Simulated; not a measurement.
# MgRh6As4, LDA: a self-consistent calculation at fixed positions

Program: an electronic-structure code (development build), plane waves with its own PAW datasets. The cell is strained, with displaced atoms. It was generated, and needn't be a real material.

## Input

Lengths are in Å, energies in eV and positions fractional. Keys for the starting density, mixing and convergence are left out.

```yaml
crystal:
  lattice:
    - [3.602374, 6.052459, 0.09302]
    - [-3.929241, 6.241175, 0.141122]
    - [-0.023896, 0.067154, 3.58262]
  atoms:
    - { symbol: Mg, position: [0.020399, 0.982276, 0.017557] }
    - { symbol: Rh, position: [0.481765, 0.967963, 0.028799] }
    - { symbol: Rh, position: [0.927593, 0.543161, 0.0019] }
    - { symbol: Rh, position: [0.498644, 0.564351, 0.97611] }
    - { symbol: Rh, position: [0.173032, 0.599947, 0.521571] }
    - { symbol: Rh, position: [0.575326, 0.176826, 0.41861] }
    - { symbol: Rh, position: [0.217803, 0.195171, 0.508097] }
    - { symbol: As, position: [0.319539, 0.334677, 0.05459] }
    - { symbol: As, position: [0.778094, 0.385417, 0.486565] }
    - { symbol: As, position: [0.376851, 0.787784, 0.430756] }
    - { symbol: As, position: [0.815242, 0.835584, 0.501779] }
kpoints:
  mp_grid: { grid: [3, 3, 5], shift: [0.0, 0.0, 0.0] }
magnetization:
  spin_polarized: false
scf:
  occupations: { method: fermi_dirac, width: 0.1218 }
  lower_state_search: "off"
hamiltonian:
  pseudopotentials: { kind: paw }
  xc: lda
basis:
  ecutwfc: 420
```

## Result

- Free energy: -58669.8014 eV per cell, -5333.6183 eV per atom (its zero depends on the PAW datasets)
- Energy extrapolated to zero smearing: -58669.6754 eV per cell
- Valence electrons: 172
- k-points at the start of the run: 23
- Spin: not polarised

Electrons near each atom are the smooth valence density's integral over a sphere (radii in Å: Mg 1.40, Rh 1.40, As 1.40). The spheres may overlap, only waves up to 11 Å⁻¹ are summed, and the values aren't ionic charges.

| Atom | Electrons |
|---|---|
| Mg 1 | 8.88 |
| Rh 2 | 16.74 |
| Rh 3 | 16.41 |
| Rh 4 | 16.67 |
| Rh 5 | 16.69 |
| Rh 6 | 16.95 |
| Rh 7 | 16.78 |
| As 8 | 15.48 |
| As 9 | 14.23 |
| As 10 | 14.85 |
| As 11 | 14.48 |

Long-wave Fourier components of the smooth valence density, as its integral over the cell times exp(-iG·r), in electrons:

| h k l | d, Å | Re | Im |
|---|---|---|---|
| 0 1 0 | 6.566 | -12.2 | -0.72 |
| 1 0 0 | 6.273 | -18.7 | -13.7 |
| 1 1 0 | 6.138 | -18.5 | 7.68 |
| 1 -1 0 | 3.762 | -7.79 | -6.32 |
| 1 2 0 | 3.674 | -6.50 | 13.3 |
| 0 0 1 | 3.580 | -12.9 | -14.4 |
| 2 1 0 | 3.520 | -5.18 | 9.79 |
| 0 2 0 | 3.283 | 4.90 | -1.67 |
| 0 1 1 | 3.184 | -11.9 | -2.79 |
| 1 1 1 | 3.144 | -3.32 | -6.47 |
| 2 0 0 | 3.136 | 2.55 | 16.4 |
| 1 0 1 | 3.122 | -8.21 | 6.52 |
| 0 1 -1 | 3.105 | -2.00 | 9.48 |
| 1 0 -1 | 3.097 | -5.46 | -12.5 |

This state isn't known to be the ground state.
